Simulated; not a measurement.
# Bi2Br2O8, a composed functional: a self-consistent calculation at fixed positions

Program: an electronic-structure code (development build), plane waves with its own PAW datasets. The cell is a known structure type with other elements put in, at an estimated volume. It was generated, and needn't be a real material.

## Input

Lengths are in Å, energies in eV and positions fractional. Keys for the starting density, mixing and convergence are left out.

```yaml
crystal:
  lattice:
    - [5.079254, 0.0, 0.0]
    - [0.0, 7.375398, 0.0]
    - [-0.533723, 0.0, 4.881235]
  atoms:
    - { symbol: Bi, position: [0.14343, 0.25, 0.1675] }
    - { symbol: Bi, position: [0.85657, 0.75, 0.8325] }
    - { symbol: Br, position: [0.3736, 0.75, 0.3042] }
    - { symbol: Br, position: [0.6264, 0.25, 0.6958] }
    - { symbol: O, position: [0.678, 0.75, 0.23] }
    - { symbol: O, position: [0.322, 0.25, 0.77] }
    - { symbol: O, position: [0.599, 0.25, 0.368] }
    - { symbol: O, position: [0.401, 0.75, 0.632] }
    - { symbol: O, position: [0.208, 0.579, 0.174] }
    - { symbol: O, position: [0.792, 0.079, 0.826] }
    - { symbol: O, position: [0.792, 0.421, 0.826] }
    - { symbol: O, position: [0.208, 0.921, 0.174] }
kpoints:
  mp_grid: { grid: [4, 3, 4], shift: [0.0, 0.5, 0.5] }
magnetization:
  spin_polarized: false
scf:
  occupations: { method: gaussian, width: 0.1394 }
  lower_state_search: "off"
hamiltonian:
  pseudopotentials: { kind: paw }
  xc: { exchange: { b88: 0.47, rpbe: 0.53 }, correlation: pbe }
basis:
  ecutwfc: 420
```

## Result

- Free energy: -34960.1732 eV per cell, -2913.3478 eV per atom (its zero depends on the PAW datasets)
- Energy extrapolated to zero smearing: -34960.1695 eV per cell
- Valence electrons: 92
- k-points at the start of the run: 16
- Spin: not polarised

Electrons near each atom are the smooth valence density's integral over a sphere (radii in Å: Bi 1.40, Br 1.40, O 0.95). The spheres may overlap, only waves up to 11 Å⁻¹ are summed, and the values aren't ionic charges.

| Atom | Electrons |
|---|---|
| Bi 1 | 12.62 |
| Bi 2 | 12.62 |
| Br 3 | 10.09 |
| Br 4 | 10.09 |
| O 5 | 5.85 |
| O 6 | 5.85 |
| O 7 | 5.85 |
| O 8 | 5.85 |
| O 9 | 5.85 |
| O 10 | 5.85 |
| O 11 | 5.85 |
| O 12 | 5.85 |

Long-wave Fourier components of the smooth valence density, as its integral over the cell times exp(-iG·r), in electrons:

| h k l | d, Å | Re | Im |
|---|---|---|---|
| 1 0 0 | 5.049 | -0.20 | 0.00 |
| 0 0 1 | 4.881 | 12.1 | 0.00 |
| 1 1 0 | 4.166 | -4.24 | 0.00 |
| 1 -1 0 | 4.166 | 4.24 | 0.00 |
| 0 1 1 | 4.071 | 0.96 | 0.00 |
| 0 1 -1 | 4.071 | -0.96 | 0.00 |
| 1 0 -1 | 3.717 | 36.0 | 0.00 |
| 0 2 0 | 3.688 | -34.5 | 0.00 |
| 1 0 1 | 3.333 | -5.78 | 0.00 |
| 1 1 -1 | 3.319 | 0.71 | 0.00 |
| 1 -1 -1 | 3.319 | -0.71 | 0.00 |
| 1 1 1 | 3.037 | -16.5 | 0.00 |
| 1 -1 1 | 3.037 | 16.5 | 0.00 |
| 1 2 0 | 2.978 | 7.29 | 0.00 |

This state isn't known to be the ground state.
